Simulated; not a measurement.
# Ga6Gd2, a composed functional +U: a self-consistent calculation at fixed positions

Program: an electronic-structure code (development build), plane waves with its own PAW datasets. The cell is a known structure type with other elements put in, at an estimated volume. It was generated, and needn't be a real material.

## Input

Lengths are in Å, energies in eV and positions fractional. Keys for the starting density, mixing and convergence are left out.

```yaml
crystal:
  lattice:
    - [-4.06327531, 0.0, 0.0]
    - [0.0, -4.10871032, 0.0]
    - [0.0, 2.05435567, 10.28320621]
  atoms:
    - { symbol: Ga, position: [0.5, 0.905, 0.81] }
    - { symbol: Ga, position: [0.0, 0.265, 0.53] }
    - { symbol: Gd, position: [0.5, 0.775, 0.55] }
    - { symbol: Ga, position: [0.5, 0.155, 0.31] }
    - { symbol: Gd, position: [0.0, 0.0, 0.0] }
    - { symbol: Ga, position: [0.0, 0.632, 0.264] }
    - { symbol: Ga, position: [0.5, 0.54, 0.08] }
    - { symbol: Ga, position: [0.0, 0.394, 0.788] }
kpoints:
  mp_grid: { grid: [5, 5, 2], shift: [0.0, 0.0, 0.5] }
magnetization:
  spin_polarized: false
scf:
  occupations: { method: fermi_dirac }
hamiltonian:
  pseudopotentials: { kind: paw }
  xc: { exchange: r2scan, correlation: pbe }
  hubbard:
    projectors: all-electron-ortho-atomic
    sites: [{ species: Gd, l: f, u_eff: 3.62 }]
basis:
  ecutwfc: 500
```

## Result

- Free energy: -41412.0212 eV per cell, -5176.5026 eV per atom (its zero depends on the PAW datasets)
- Energy extrapolated to zero smearing: -41411.9355 eV per cell
- Valence electrons: 114
- k-points at the start of the run: 25 (the crystal's symmetry wasn't imposed)
- Spin: not polarised

Electrons near each atom are the smooth valence density's integral over a sphere (radii in Å: Ga 1.40, Gd 1.40). The spheres may overlap, only waves up to 11 Å⁻¹ are summed, and the values aren't ionic charges.

| Atom | Electrons |
|---|---|
| Ga 1 | 12.00 |
| Ga 2 | 12.03 |
| Gd 3 | 16.03 |
| Ga 4 | 11.78 |
| Gd 5 | 16.01 |
| Ga 6 | 11.79 |
| Ga 7 | 11.95 |
| Ga 8 | 11.89 |

Eigenvalues of the Hubbard occupation matrices (for one spin):

- Gd 3 4f: 0.00 0.00 0.00 0.95 0.95 0.97 0.99
- Gd 5 4f: 0.00 0.00 0.00 0.96 0.96 0.96 0.97

Long-wave Fourier components of the smooth valence density, as its integral over the cell times exp(-iG·r), in electrons:

| h k l | d, Å | Re | Im |
|---|---|---|---|
| 0 0 1 | 10.283 | 1.37 | 1.28 |
| 0 0 2 | 5.142 | 5.44 | 0.40 |
| 0 1 -1 | 4.029 | 3.19 | -3.51 |
| 0 1 0 | 4.029 | 3.18 | 3.51 |
| 1 0 1 | 3.779 | 7.01 | 2.70 |
| 1 0 -1 | 3.779 | 7.02 | -2.71 |
| 0 1 -2 | 3.524 | 2.24 | -10.1 |
| 0 1 1 | 3.524 | 2.25 | 10.1 |
| 0 0 3 | 3.428 | -6.68 | 7.02 |
| 1 0 2 | 3.188 | 1.91 | 4.14 |
| 1 0 -2 | 3.188 | 1.90 | -4.14 |
| 0 1 -3 | 2.907 | 17.0 | -12.1 |
| 0 1 2 | 2.907 | 17.0 | 12.1 |
| 1 1 -1 | 2.861 | -8.91 | 17.5 |

This state isn't known to be the ground state.
